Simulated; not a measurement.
# Au2Ba2Sb2, r2SCANh: a self-consistent calculation at fixed positions

Program: an electronic-structure code (development build), plane waves with its own PAW datasets. The cell matches entry 1510593 of the Crystallography Open Database, at 0.971 times its volume per atom.

## Input

Lengths are in Å, energies in eV and positions fractional. Keys for the starting density, mixing and convergence are left out.

```yaml
crystal:
  lattice:
    - [4.699149, 0.0, 0.0]
    - [-2.349575, 4.069586, 0.0]
    - [0.0, 0.0, 9.206214]
  atoms:
    - { symbol: Au, position: [0.0, 0.0, 0.0] }
    - { symbol: Au, position: [0.0, 0.0, 0.5] }
    - { symbol: Ba, position: [0.3333, 0.6667, 0.25] }
    - { symbol: Ba, position: [0.6666, 0.3333, 0.75] }
    - { symbol: Sb, position: [0.3333, 0.6667, 0.75] }
    - { symbol: Sb, position: [0.6666, 0.3333, 0.25] }
kpoints:
  mp_grid: { grid: [3, 3, 1], shift: [0, 0, 0] }
magnetization:
  spin_polarized: false
scf:
  occupations: { method: fermi_dirac, width: 0.0258 }
hamiltonian:
  pseudopotentials: { kind: paw }
  xc: r2scanh
basis:
  ecutwfc: 500
```

## Result

The hybrid ran on the mesh above. Its free energy and density were then corrected to a 5×5×2 mesh, by adding the change that an r2SCAN run showed between the two meshes.

- Free energy: -51247.4091 eV per cell, -8541.2349 eV per atom (its zero depends on the PAW datasets)
- Valence electrons: 88
- k-points at the start of the run: 4
- Spin: not polarised

Electrons near each atom are the smooth valence density's integral over a sphere (radii in Å: Au 1.40, Ba 1.40, Sb 1.40). The spheres may overlap, only waves up to 11 Å⁻¹ are summed, and the values aren't ionic charges.

| Atom | Electrons |
|---|---|
| Au 1 | 17.72 |
| Au 2 | 17.72 |
| Ba 3 | 7.68 |
| Ba 4 | 7.68 |
| Sb 5 | 13.36 |
| Sb 6 | 13.36 |

Long-wave Fourier components of the smooth valence density, as its integral over the cell times exp(-iG·r), in electrons:

| h k l | d, Å | Re | Im |
|---|---|---|---|
| 0 0 2 | 4.603 | -4.87 | 0.00 |
| 0 1 0 | 4.070 | 12.8 | 0.00 |
| 1 0 0 | 4.070 | 12.8 | -0.01 |
| 1 -1 0 | 4.070 | 12.8 | -0.01 |
| 0 1 1 | 3.722 | -9.88 | 0.00 |
| 0 1 -1 | 3.722 | 9.88 | 0.00 |
| 1 0 1 | 3.722 | 9.83 | 0.00 |
| 1 0 -1 | 3.722 | -9.83 | 0.00 |
| 1 -1 1 | 3.722 | -9.83 | 0.00 |
| 1 -1 -1 | 3.722 | 9.83 | 0.00 |
| 0 1 2 | 3.049 | 36.4 | 0.00 |
| 0 1 -2 | 3.049 | 36.4 | 0.00 |
| 1 0 2 | 3.049 | 36.4 | 0.00 |
| 1 0 -2 | 3.049 | 36.4 | 0.00 |

This state isn't known to be the ground state.
